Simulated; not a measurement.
# Pt5SbCd, r2SCAN: a self-consistent calculation at fixed positions

Program: an electronic-structure code (development build), plane waves with its own PAW datasets. The cell is a known structure type with other elements put in, then strained and with its atoms displaced. It was generated, and needn't be a real material.

## Input

Lengths are in Å, energies in eV and positions fractional. Keys for the starting density, mixing and convergence are left out.

```yaml
crystal:
  lattice:
    - [4.170893, 0.027111, -0.022385]
    - [0.027111, 4.131842, 0.007594]
    - [-0.040386, 0.013701, 7.571084]
  atoms:
    - { symbol: Pt, position: [0.975452, 0.523592, 0.303905] }
    - { symbol: Pt, position: [0.512497, 0.028358, 0.274339] }
    - { symbol: Pt, position: [0.999948, 0.485479, 0.733346] }
    - { symbol: Pt, position: [0.506464, 0.973245, 0.721826] }
    - { symbol: Pt, position: [0.023188, 0.006127, 0.997008] }
    - { symbol: Sb, position: [0.993493, 0.01083, 0.506583] }
    - { symbol: Cd, position: [0.507582, 0.491431, 0.998974] }
kpoints:
  mp_grid: { grid: [4, 4, 3], shift: [0.5, 0.0, 0.0] }
magnetization:
  spin_polarized: false
scf:
  occupations: { method: cold, width: 0.0879 }
  lower_state_search: "off"
hamiltonian:
  pseudopotentials: { kind: paw }
  xc: r2scan
basis:
  ecutwfc: 500
```

## Result

- Free energy: -77452.5970 eV per cell, -11064.6567 eV per atom (its zero depends on the PAW datasets)
- Energy extrapolated to zero smearing: -77452.5949 eV per cell
- Valence electrons: 125
- k-points at the start of the run: 24
- Spin: not polarised

Electrons near each atom are the smooth valence density's integral over a sphere (radii in Å: Pt 1.40, Sb 1.40, Cd 1.40). The spheres may overlap, only waves up to 11 Å⁻¹ are summed, and the values aren't ionic charges.

| Atom | Electrons |
|---|---|
| Pt 1 | 16.99 |
| Pt 2 | 16.93 |
| Pt 3 | 16.98 |
| Pt 4 | 16.97 |
| Pt 5 | 16.86 |
| Sb 6 | 13.43 |
| Cd 7 | 18.76 |

Long-wave Fourier components of the smooth valence density, as its integral over the cell times exp(-iG·r), in electrons:

| h k l | d, Å | Re | Im |
|---|---|---|---|
| 0 0 1 | 7.571 | 8.95 | 1.77 |
| 1 0 0 | 4.170 | 8.39 | 2.97 |
| 0 1 0 | 4.132 | 8.37 | -1.50 |
| 0 0 2 | 3.785 | -8.62 | 4.69 |
| 1 0 -1 | 3.670 | -16.3 | -3.83 |
| 1 0 1 | 3.636 | -11.6 | -1.06 |
| 0 1 1 | 3.632 | -12.3 | -1.35 |
| 0 1 -1 | 3.621 | -9.67 | -0.95 |
| 1 1 0 | 2.954 | -9.82 | -1.79 |
| 1 -1 0 | 2.916 | -9.31 | -2.57 |
| 1 0 -2 | 2.818 | 8.05 | -7.18 |
| 0 1 2 | 2.796 | 4.37 | -6.92 |
| 1 0 2 | 2.788 | 5.94 | 1.28 |
| 0 1 -2 | 2.786 | 4.42 | 3.35 |

This state isn't known to be the ground state.
